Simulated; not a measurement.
# K4Ag2As2, a composed functional: a self-consistent calculation at fixed positions

Program: an electronic-structure code (development build), plane waves with its own PAW datasets. The cell is strained, with displaced atoms. It was generated, and needn't be a real material.

## Input

Lengths are in Å, energies in eV and positions fractional. Keys for the starting density, mixing and convergence are left out.

```yaml
crystal:
  lattice:
    - [4.973992, 3.850967, 0.082516]
    - [5.205202, -4.143482, -0.012937]
    - [-0.041803, -0.072554, -5.980136]
  atoms:
    - { symbol: K, position: [0.658519, 0.97861, 0.784369] }
    - { symbol: K, position: [0.310039, 0.0071, 0.284449] }
    - { symbol: K, position: [0.939995, 0.681286, 0.242669] }
    - { symbol: K, position: [0.056678, 0.306679, 0.761176] }
    - { symbol: Ag, position: [0.502106, 0.490239, 0.997547] }
    - { symbol: Ag, position: [0.513701, 0.493502, 0.495621] }
    - { symbol: As, position: [0.25892, 0.75616, 0.776094] }
    - { symbol: As, position: [0.722919, 0.243627, 0.246083] }
kpoints:
  mp_grid: { grid: [3, 3, 3], shift: [0.5, 0.5, 0.0] }
magnetization:
  spin_polarized: false
scf:
  occupations: { method: fermi_dirac, width: 0.0725 }
  lower_state_search: "off"
hamiltonian:
  pseudopotentials: { kind: paw }
  xc: { exchange: { b88: 0.54, slater: 0.46 }, correlation: pbe }
basis:
  ecutwfc: 420
```

## Result

- Free energy: -30693.0771 eV per cell, -3836.6346 eV per atom (its zero depends on the PAW datasets)
- Energy extrapolated to zero smearing: -30693.0770 eV per cell
- Valence electrons: 104
- k-points at the start of the run: 14
- Spin: not polarised

Electrons near each atom are the smooth valence density's integral over a sphere (radii in Å: K 1.40, Ag 1.40, As 1.40). The spheres may overlap, only waves up to 11 Å⁻¹ are summed, and the values aren't ionic charges.

| Atom | Electrons |
|---|---|
| K 1 | 7.85 |
| K 2 | 7.84 |
| K 3 | 7.83 |
| K 4 | 7.82 |
| Ag 5 | 18.23 |
| Ag 6 | 18.10 |
| As 7 | 14.04 |
| As 8 | 14.16 |

Long-wave Fourier components of the smooth valence density, as the integral over the cell of the density times exp(-iG·r), in electrons:

| h k l | d, Å | Re | Im |
|---|---|---|---|
| 0 1 0 | 6.463 | -24.1 | -1.28 |
| 1 0 0 | 6.109 | -30.0 | 0.97 |
| 0 0 1 | 5.978 | 3.41 | -0.37 |
| 1 1 0 | 5.083 | 41.2 | -0.02 |
| 0 1 1 | 4.412 | -13.9 | 2.05 |
| 0 1 -1 | 4.366 | 13.5 | 0.91 |
| 1 0 -1 | 4.333 | -17.5 | -0.94 |
| 1 0 1 | 4.215 | 17.7 | 0.09 |
| 1 -1 0 | 3.991 | 0.82 | -4.59 |
| 1 1 -1 | 3.901 | -1.00 | 4.46 |
| 1 1 1 | 3.844 | 3.69 | 2.16 |
| 1 -1 -1 | 3.358 | 20.4 | 3.40 |
| 1 -1 1 | 3.282 | -24.2 | 2.63 |
| 0 2 0 | 3.231 | 8.34 | 3.06 |

This state isn't known to be the ground state.
